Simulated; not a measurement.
# Ba3Ge8, r2SCAN: a self-consistent calculation at fixed positions

Program: an electronic-structure code (development build), plane waves with its own PAW datasets. The cell is a crystal's, with a point defect. It was generated, and needn't be a real material.

## Input

Lengths are in Å, energies in eV and positions fractional. Keys for the starting density, mixing and convergence are left out.

```yaml
crystal:
  lattice:
    - [-2.370321, 2.416946, 7.347705]
    - [4.692832, -0.025475, -0.007209]
    - [-0.050951, 9.562474, 0.017546]
  atoms:
    - { symbol: Ba, position: [0.999342, 0.008605, 0.004647] }
    - { symbol: Ba, position: [0.488637, 0.236604, 0.626272] }
    - { symbol: Ba, position: [0.505794, 0.264022, 0.13077] }
    - { symbol: Ge, position: [0.82188, 0.437632, 0.299223] }
    - { symbol: Ge, position: [0.832906, 0.410775, 0.802143] }
    - { symbol: Ge, position: [0.319773, 0.662087, 0.915876] }
    - { symbol: Ge, position: [0.317153, 0.670267, 0.421954] }
    - { symbol: Ge, position: [0.674028, 0.850191, 0.352163] }
    - { symbol: Ge, position: [0.667793, 0.821155, 0.842943] }
    - { symbol: Ge, position: [0.181787, 0.590827, 0.188593] }
    - { symbol: Ge, position: [0.172597, 0.600951, 0.700441] }
kpoints:
  mp_grid: { grid: [3, 4, 2], shift: [0.0, 0.5, 0.5] }
magnetization:
  spin_polarized: false
scf:
  occupations: { method: fermi_dirac }
  lower_state_search: "off"
hamiltonian:
  pseudopotentials: { kind: paw }
  xc: r2scan
basis:
  ecutwfc: 500
```

## Result

- Free energy: -52319.2123 eV per cell, -4756.2920 eV per atom (its zero depends on the PAW datasets)
- Energy extrapolated to zero smearing: -52319.1109 eV per cell
- Valence electrons: 142
- k-points at the start of the run: 12
- Spin: not polarised

Electrons near each atom are the smooth valence density's integral over a sphere (radii in Å: Ba 1.40, Ge 1.40). The spheres may overlap, only waves up to 11 Å⁻¹ are summed, and the values aren't ionic charges.

| Atom | Electrons |
|---|---|
| Ba 1 | 7.39 |
| Ba 2 | 7.38 |
| Ba 3 | 7.40 |
| Ge 4 | 12.90 |
| Ge 5 | 12.90 |
| Ge 6 | 13.01 |
| Ge 7 | 12.83 |
| Ge 8 | 12.91 |
| Ge 9 | 12.90 |
| Ge 10 | 12.88 |
| Ge 11 | 12.97 |

Long-wave Fourier components of the smooth valence density, as its integral over the cell times exp(-iG·r), in electrons:

| h k l | d, Å | Re | Im |
|---|---|---|---|
| 0 0 1 | 9.082 | 8.71 | 0.72 |
| 1 0 0 | 7.340 | -7.55 | -1.38 |
| 1 0 1 | 6.852 | 9.60 | -0.04 |
| 1 0 -1 | 4.995 | 5.81 | -1.20 |
| 1 0 2 | 4.551 | -38.5 | -25.9 |
| 0 0 2 | 4.541 | -26.7 | 28.5 |
| 1 -1 0 | 4.474 | -34.5 | 25.7 |
| 0 1 0 | 4.466 | -33.5 | 30.5 |
| 1 -1 1 | 4.190 | 4.25 | -0.21 |
| 0 1 1 | 4.152 | 1.67 | -0.98 |
| 0 1 -1 | 3.877 | 2.63 | -0.63 |
| 1 -1 -1 | 3.857 | 6.51 | 2.27 |
| 2 0 1 | 3.846 | 4.94 | 1.63 |
| 2 0 0 | 3.670 | -37.1 | -0.64 |

This state isn't known to be the ground state.
